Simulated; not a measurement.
# CY, PBE: a self-consistent calculation at fixed positions

Program: an electronic-structure code (development build), plane waves with its own PAW datasets. The cell is a known structure type with other elements put in, at an estimated volume. It was generated, and needn't be a real material.

## Input

Lengths are in Å, energies in eV and positions fractional. Keys for the starting density, mixing and convergence are left out.

```yaml
crystal:
  lattice:
    - [3.118758, 0.0, 0.0]
    - [0.0, 3.118758, 0.0]
    - [0.0, 0.0, 3.118758]
  atoms:
    - { symbol: C, position: [0.0, 0.0, 0.0] }
    - { symbol: "Y", position: [0.5, 0.5, 0.5] }
kpoints:
  mp_grid: { grid: [6, 6, 6], shift: [0.5, 0.5, 0.5] }
magnetization:
  spin_polarized: false
scf:
  occupations: { method: fermi_dirac }
  lower_state_search: "off"
hamiltonian:
  pseudopotentials: { kind: paw }
  xc: pbe
basis:
  ecutwfc: 420
```

## Result

- Free energy: -4098.5412 eV per cell, -2049.2706 eV per atom (its zero depends on the PAW datasets)
- Energy extrapolated to zero smearing: -4098.5108 eV per cell
- Valence electrons: 15
- k-points at the start of the run: 10
- Spin: not polarised

Electrons near each atom are the smooth valence density's integral over a sphere (radii in Å: C 1.06, Y 1.40). The spheres may overlap, only waves up to 11 Å⁻¹ are summed, and the values aren't ionic charges.

| Atom | Electrons |
|---|---|
| C 1 | 3.48 |
| Y 2 | 9.01 |

Long-wave Fourier components of the smooth valence density, as its integral over the cell times exp(-iG·r), in electrons:

| h k l | d, Å | Re | Im |
|---|---|---|---|
| 0 0 1 | 3.119 | -2.97 | 0.00 |
| 0 1 0 | 3.119 | -2.97 | 0.00 |
| 1 0 0 | 3.119 | -2.97 | 0.00 |
| 0 1 1 | 2.205 | 4.83 | 0.00 |
| 0 1 -1 | 2.205 | 4.83 | 0.00 |
| 1 0 1 | 2.205 | 4.83 | 0.00 |
| 1 0 -1 | 2.205 | 4.83 | 0.00 |
| 1 1 0 | 2.205 | 4.83 | 0.00 |
| 1 -1 0 | 2.205 | 4.83 | 0.00 |
| 1 1 1 | 1.801 | -1.54 | 0.00 |
| 1 1 -1 | 1.801 | -1.54 | 0.00 |
| 1 -1 1 | 1.801 | -1.54 | 0.00 |
| 1 -1 -1 | 1.801 | -1.54 | 0.00 |
| 0 0 2 | 1.559 | 1.87 | 0.00 |

This state isn't known to be the ground state.
